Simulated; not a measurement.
# F8Be6Sr2, a composed functional: a self-consistent calculation at fixed positions

Program: an electronic-structure code (development build), plane waves with its own PAW datasets. The cell is a known structure type with other elements put in, at an estimated volume, with no exact symmetry. It was generated, and needn't be a real material.

## Input

Lengths are in Å, energies in eV and positions fractional. Keys for the starting density, mixing and convergence are left out.

```yaml
crystal:
  lattice:
    - [4.90338655, 0.07934049, -0.02874711]
    - [-2.38298267, 4.12739226, -0.0136654]
    - [-0.05585381, -0.06290506, 9.22810692]
  atoms:
    - { symbol: F, position: [0.660559, 0.324749, 0.249842] }
    - { symbol: F, position: [0.345075, 0.66501, 0.75942] }
    - { symbol: Be, position: [0.014373, 0.99116, 0.001909] }
    - { symbol: Be, position: [0.001066, 0.999501, 0.486538] }
    - { symbol: F, position: [0.66983, 0.007542, 0.005736] }
    - { symbol: F, position: [0.342626, 0.31114, 0.497977] }
    - { symbol: F, position: [0.973307, 0.666059, 0.999423] }
    - { symbol: F, position: [0.664152, 0.033484, 0.501941] }
    - { symbol: F, position: [0.316336, 0.341028, 0.986079] }
    - { symbol: F, position: [0.003592, 0.657449, 0.50004] }
    - { symbol: Sr, position: [0.318498, 0.631925, 0.253742] }
    - { symbol: Sr, position: [0.672701, 0.331898, 0.744381] }
    - { symbol: Be, position: [0.305241, 0.646817, 0.574466] }
    - { symbol: Be, position: [0.321496, 0.644312, 0.920965] }
    - { symbol: Be, position: [0.675192, 0.331182, 0.072832] }
    - { symbol: Be, position: [0.681971, 0.307911, 0.434242] }
kpoints:
  mp_grid: { grid: [4, 4, 2], shift: [0.0, 0.5, 0.5] }
magnetization:
  spin_polarized: false
scf:
  occupations: { method: cold, width: 0.1891 }
  lower_state_search: "off"
hamiltonian:
  pseudopotentials: { kind: paw }
  xc: { exchange: { rpw86: 0.31, b88: 0.69 }, correlation: lyp }
basis:
  ecutwfc: 420
```

## Result

- Free energy: -14188.2420 eV per cell, -886.7651 eV per atom (its zero depends on the PAW datasets)
- Energy extrapolated to zero smearing: -14188.2308 eV per cell
- Valence electrons: 88
- k-points at the start of the run: 16
- Spin: not polarised

Electrons near each atom are the smooth valence density's integral over a sphere (radii in Å: F 0.96, Be 1.31, Sr 1.40). The spheres may overlap, only waves up to 11 Å⁻¹ are summed, and the values aren't ionic charges.

| Atom | Electrons |
|---|---|
| F 1 | 6.78 |
| F 2 | 6.82 |
| Be 3 | 4.27 |
| Be 4 | 3.37 |
| F 5 | 6.79 |
| F 6 | 6.81 |
| F 7 | 6.85 |
| F 8 | 6.87 |
| F 9 | 6.84 |
| F 10 | 6.83 |
| Sr 11 | 8.15 |
| Sr 12 | 8.16 |
| Be 13 | 2.93 |
| Be 14 | 4.17 |
| Be 15 | 3.41 |
| Be 16 | 4.55 |

Long-wave Fourier components of the smooth valence density, as its integral over the cell times exp(-iG·r), in electrons:

| h k l | d, Å | Re | Im |
|---|---|---|---|
| 0 0 1 | 9.227 | -0.22 | 0.31 |
| 0 0 2 | 4.614 | 15.5 | 1.38 |
| 1 0 0 | 4.286 | -11.4 | 0.55 |
| 1 -1 0 | 4.165 | -12.2 | -0.39 |
| 0 1 0 | 4.165 | -12.6 | -3.17 |
| 1 0 -1 | 3.912 | -0.27 | 0.93 |
| 1 0 1 | 3.862 | 1.88 | -0.36 |
| 0 1 -1 | 3.815 | 1.17 | 2.07 |
| 1 -1 -1 | 3.801 | 3.46 | 2.15 |
| 1 -1 1 | 3.792 | 1.15 | 2.27 |
| 0 1 1 | 3.777 | -2.34 | 2.21 |
| 1 0 -2 | 3.167 | 8.38 | 1.11 |
| 1 0 2 | 3.114 | 13.2 | 0.37 |
| 0 1 -2 | 3.112 | 11.4 | 0.31 |

This state isn't known to be the ground state.
